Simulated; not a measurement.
# Rb2KF6V, r2SCAN +U: a self-consistent calculation at fixed positions

Program: an electronic-structure code (development build), plane waves with its own PAW datasets. The cell is strained, with displaced atoms. It was generated, and needn't be a real material.

## Input

Lengths are in Å, energies in eV and positions fractional. Keys for the starting density, mixing and convergence are left out.

```yaml
crystal:
  lattice:
    - [0.06119, 4.670386, 4.491274]
    - [4.574374, 0.29396, 4.258504]
    - [4.613591, 4.476834, 0.254742]
  atoms:
    - { symbol: Rb, position: [0.252001, 0.243106, 0.259514] }
    - { symbol: Rb, position: [0.776193, 0.730606, 0.736009] }
    - { symbol: K, position: [0.541249, 0.537392, 0.444605] }
    - { symbol: F, position: [0.8366, 0.198814, 0.20064] }
    - { symbol: F, position: [0.186306, 0.795174, 0.213302] }
    - { symbol: F, position: [0.21227, 0.846525, 0.757827] }
    - { symbol: F, position: [0.77209, 0.213733, 0.773978] }
    - { symbol: F, position: [0.248701, 0.184056, 0.784791] }
    - { symbol: F, position: [0.773206, 0.818098, 0.188096] }
    - { symbol: V, position: [0.007443, 0.996386, 0.002861] }
kpoints:
  mp_grid: { grid: [4, 4, 4], shift: [0.5, 0.5, 0.5] }
magnetization:
  spin_polarized: true
scf:
  occupations: { method: methfessel_paxton, width: 0.0154 }
hamiltonian:
  pseudopotentials: { kind: paw }
  xc: r2scan
  hubbard:
    projectors: all-electron-ortho-atomic
    sites: [{ species: V, l: d, u: 5.08, j: 0.58 }]
basis:
  ecutwfc: 500
```

## Result

- Free energy: -15884.4646 eV per cell, -1588.4465 eV per atom (its zero depends on the PAW datasets)
- Energy extrapolated to zero smearing: -15884.4646 eV per cell
- Valence electrons: 82
- k-points at the start of the run: 32
- Spin: collinear
- Total spin moment of the cell: about 2.0 μB

Electrons near each atom are the smooth valence density's integral over a sphere (radii in Å: Rb 1.40, K 1.40, F 0.96, V 1.40). The spheres may overlap, only waves up to 11 Å⁻¹ are summed, and the values aren't ionic charges. The spin moments are the program's own, from other spheres that don't overlap.

| Atom | Electrons | Spin moment, μB |
|---|---|---|
| Rb 1 | 7.46 | 0.00 |
| Rb 2 | 7.45 | 0.00 |
| K 3 | 7.96 | 0.00 |
| F 4 | 6.80 | 0.01 |
| F 5 | 6.86 | 0.03 |
| F 6 | 6.81 | 0.01 |
| F 7 | 6.75 | 0.01 |
| F 8 | 6.80 | 0.01 |
| F 9 | 6.85 | 0.01 |
| V 10 | 14.27 | 1.36 |

Eigenvalues of the Hubbard occupation matrices (spin up; spin down):

- V 10 3d: 0.11 0.19 0.21 0.99 0.99; 0.07 0.07 0.10 0.18 0.20

Long-wave Fourier components of the smooth valence density, as its integral over the cell times exp(-iG·r), in electrons:

| h k l | d, Å | Re | Im |
|---|---|---|---|
| 1 1 1 | 5.326 | 12.6 | 0.48 |
| 1 0 0 | 5.234 | 14.2 | 0.87 |
| 0 0 1 | 4.913 | 11.7 | -1.71 |
| 0 1 0 | 4.859 | 17.6 | 0.72 |
| 0 1 1 | 4.562 | 20.1 | 0.92 |
| 1 0 1 | 4.405 | 18.3 | -1.21 |
| 1 1 0 | 4.228 | 17.5 | -4.77 |
| 2 1 1 | 3.237 | 12.4 | -9.34 |
| 1 1 2 | 3.204 | 13.3 | 0.29 |
| 1 -1 0 | 3.135 | 15.7 | -4.34 |
| 1 2 1 | 3.106 | 15.7 | 2.56 |
| 1 0 -1 | 3.096 | 12.9 | 1.22 |
| 0 1 -1 | 2.893 | 12.2 | -3.25 |
| 1 2 2 | 2.773 | -1.53 | 1.72 |

This state isn't known to be the ground state.
